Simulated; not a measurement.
# Ca4Au4Pb2, PBE: a self-consistent calculation at fixed positions

Program: an electronic-structure code (development build), plane waves with its own PAW datasets. The cell is disordered. It was generated, and needn't be a real material.

## Input

Lengths are in Å, energies in eV and positions fractional. Keys for the starting density, mixing and convergence are left out.

```yaml
crystal:
  lattice:
    - [6.275914, -0.326493, 0.761928]
    - [0.884137, 5.583703, -0.147101]
    - [1.153685, -0.175465, 7.773686]
  atoms:
    - { symbol: Ca, position: [0.303349, 0.724469, 0.502053] }
    - { symbol: Ca, position: [0.543471, 0.191281, 0.342378] }
    - { symbol: Ca, position: [0.085165, 0.124296, 0.238843] }
    - { symbol: Ca, position: [0.815788, 0.656256, 0.248046] }
    - { symbol: Au, position: [0.793892, 0.390805, 0.584438] }
    - { symbol: Au, position: [0.786185, 0.204471, 0.946702] }
    - { symbol: Au, position: [0.3286, 0.563988, 0.12258] }
    - { symbol: Au, position: [0.644145, 0.950286, 0.679336] }
    - { symbol: Pb, position: [0.254732, 0.260709, 0.849078] }
    - { symbol: Pb, position: [0.929466, 0.663361, 0.839481] }
kpoints:
  mp_grid: { grid: [3, 3, 3], shift: [0.0, 0.0, 0.5] }
magnetization:
  spin_polarized: false
scf:
  occupations: { method: fermi_dirac }
  lower_state_search: "off"
hamiltonian:
  pseudopotentials: { kind: paw }
  xc: pbe
basis:
  ecutwfc: 420
```

## Result

- Free energy: -83678.7703 eV per cell, -8367.8770 eV per atom (its zero depends on the PAW datasets)
- Energy extrapolated to zero smearing: -83678.6705 eV per cell
- Valence electrons: 144
- k-points at the start of the run: 14
- Spin: not polarised

Electrons near each atom are the smooth valence density's integral over a sphere (radii in Å: Ca 1.40, Au 1.40, Pb 1.40). The spheres may overlap, only waves up to 11 Å⁻¹ are summed, and the values aren't ionic charges.

| Atom | Electrons |
|---|---|
| Ca 1 | 8.45 |
| Ca 2 | 8.54 |
| Ca 3 | 8.49 |
| Ca 4 | 8.51 |
| Au 5 | 17.80 |
| Au 6 | 17.78 |
| Au 7 | 17.78 |
| Au 8 | 17.80 |
| Pb 9 | 12.06 |
| Pb 10 | 12.13 |

Long-wave Fourier components of the smooth valence density, as its integral over the cell times exp(-iG·r), in electrons:

| h k l | d, Å | Re | Im |
|---|---|---|---|
| 0 0 1 | 7.567 | 7.50 | 14.0 |
| 1 0 0 | 6.065 | 0.03 | 22.0 |
| 0 1 0 | 5.618 | -11.4 | -14.8 |
| 1 0 1 | 5.513 | -13.5 | -7.83 |
| 0 1 -1 | 4.632 | -10.9 | -18.3 |
| 0 1 1 | 4.399 | 0.38 | 1.76 |
| 1 1 0 | 4.372 | 2.81 | 9.08 |
| 1 0 -1 | 4.211 | 32.0 | -15.0 |
| 1 1 1 | 4.063 | 3.73 | -4.39 |
| 1 -1 0 | 3.910 | -19.1 | 11.1 |
| 1 -1 1 | 3.818 | 13.6 | -2.16 |
| 0 0 2 | 3.784 | -6.66 | -6.50 |
| 1 0 2 | 3.688 | 0.76 | 14.0 |
| 1 1 -1 | 3.558 | 7.13 | 32.7 |

This state isn't known to be the ground state.
